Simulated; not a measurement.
# Os2Ge8Zr4, r2SCAN: a self-consistent calculation at fixed positions

Program: an electronic-structure code (development build), plane waves with its own PAW datasets. The cell is a known structure type with other elements put in, at an estimated volume. It was generated, and needn't be a real material.

## Input

Lengths are in Å, energies in eV and positions fractional. Keys for the starting density, mixing and convergence are left out.

```yaml
crystal:
  lattice:
    - [3.769361, 0.0, 0.0]
    - [1.884681, -16.519792, 0.0]
    - [0.0, 0.0, -3.760334]
  atoms:
    - { symbol: Os, position: [0.75, 0.5, 0.75] }
    - { symbol: Os, position: [0.25, 0.5, 0.25] }
    - { symbol: Ge, position: [0.475, 0.05, 0.75] }
    - { symbol: Ge, position: [0.525, 0.95, 0.25] }
    - { symbol: Ge, position: [0.204, 0.592, 0.75] }
    - { symbol: Ge, position: [0.796, 0.408, 0.25] }
    - { symbol: Ge, position: [0.885, 0.23, 0.75] }
    - { symbol: Ge, position: [0.115, 0.77, 0.25] }
    - { symbol: Ge, position: [0.615, 0.77, 0.75] }
    - { symbol: Ge, position: [0.385, 0.23, 0.25] }
    - { symbol: Zr, position: [0.325, 0.35, 0.75] }
    - { symbol: Zr, position: [0.675, 0.65, 0.25] }
    - { symbol: Zr, position: [0.05, 0.9, 0.75] }
    - { symbol: Zr, position: [0.95, 0.1, 0.25] }
kpoints:
  mp_grid: { grid: [5, 1, 5], shift: [0.5, 0.0, 0.0] }
magnetization:
  spin_polarized: false
scf:
  occupations: { method: fermi_dirac }
  lower_state_search: "off"
hamiltonian:
  pseudopotentials: { kind: paw }
  xc: r2scan
basis:
  ecutwfc: 500
```

## Result

- Free energy: -74004.0425 eV per cell, -5286.0030 eV per atom (its zero depends on the PAW datasets)
- Energy extrapolated to zero smearing: -74003.9087 eV per cell
- Valence electrons: 192
- k-points at the start of the run: 9
- Spin: not polarised

Electrons near each atom are the smooth valence density's integral over a sphere (radii in Å: Os 1.40, Ge 1.40, Zr 1.40). The spheres may overlap, only waves up to 11 Å⁻¹ are summed, and the values aren't ionic charges.

| Atom | Electrons |
|---|---|
| Os 1 | 15.34 |
| Os 2 | 15.34 |
| Ge 3 | 13.24 |
| Ge 4 | 13.24 |
| Ge 5 | 13.79 |
| Ge 6 | 13.79 |
| Ge 7 | 13.21 |
| Ge 8 | 13.21 |
| Ge 9 | 13.21 |
| Ge 10 | 13.21 |
| Zr 11 | 10.14 |
| Zr 12 | 10.14 |
| Zr 13 | 10.06 |
| Zr 14 | 10.06 |

Long-wave Fourier components of the smooth valence density, as its integral over the cell times exp(-iG·r), in electrons:

| h k l | d, Å | Re | Im |
|---|---|---|---|
| 0 1 0 | 16.520 | -16.2 | 0.00 |
| 0 2 0 | 8.260 | 10.4 | 0.00 |
| 0 3 0 | 5.507 | -14.4 | 0.00 |
| 0 4 0 | 4.130 | 28.9 | 0.00 |
| 1 0 0 | 3.745 | -7.86 | 0.00 |
| 1 1 0 | 3.745 | -7.86 | 0.00 |
| 0 1 1 | 3.667 | -1.83 | 0.00 |
| 0 1 -1 | 3.667 | 1.83 | 0.00 |
| 1 -1 0 | 3.566 | -12.7 | 0.00 |
| 1 2 0 | 3.566 | -12.7 | 0.00 |
| 0 2 1 | 3.422 | 5.46 | 0.00 |
| 0 2 -1 | 3.422 | -5.46 | 0.00 |
| 0 5 0 | 3.304 | 10.4 | 0.00 |
| 1 3 0 | 3.274 | -3.37 | 0.00 |

This state isn't known to be the ground state.
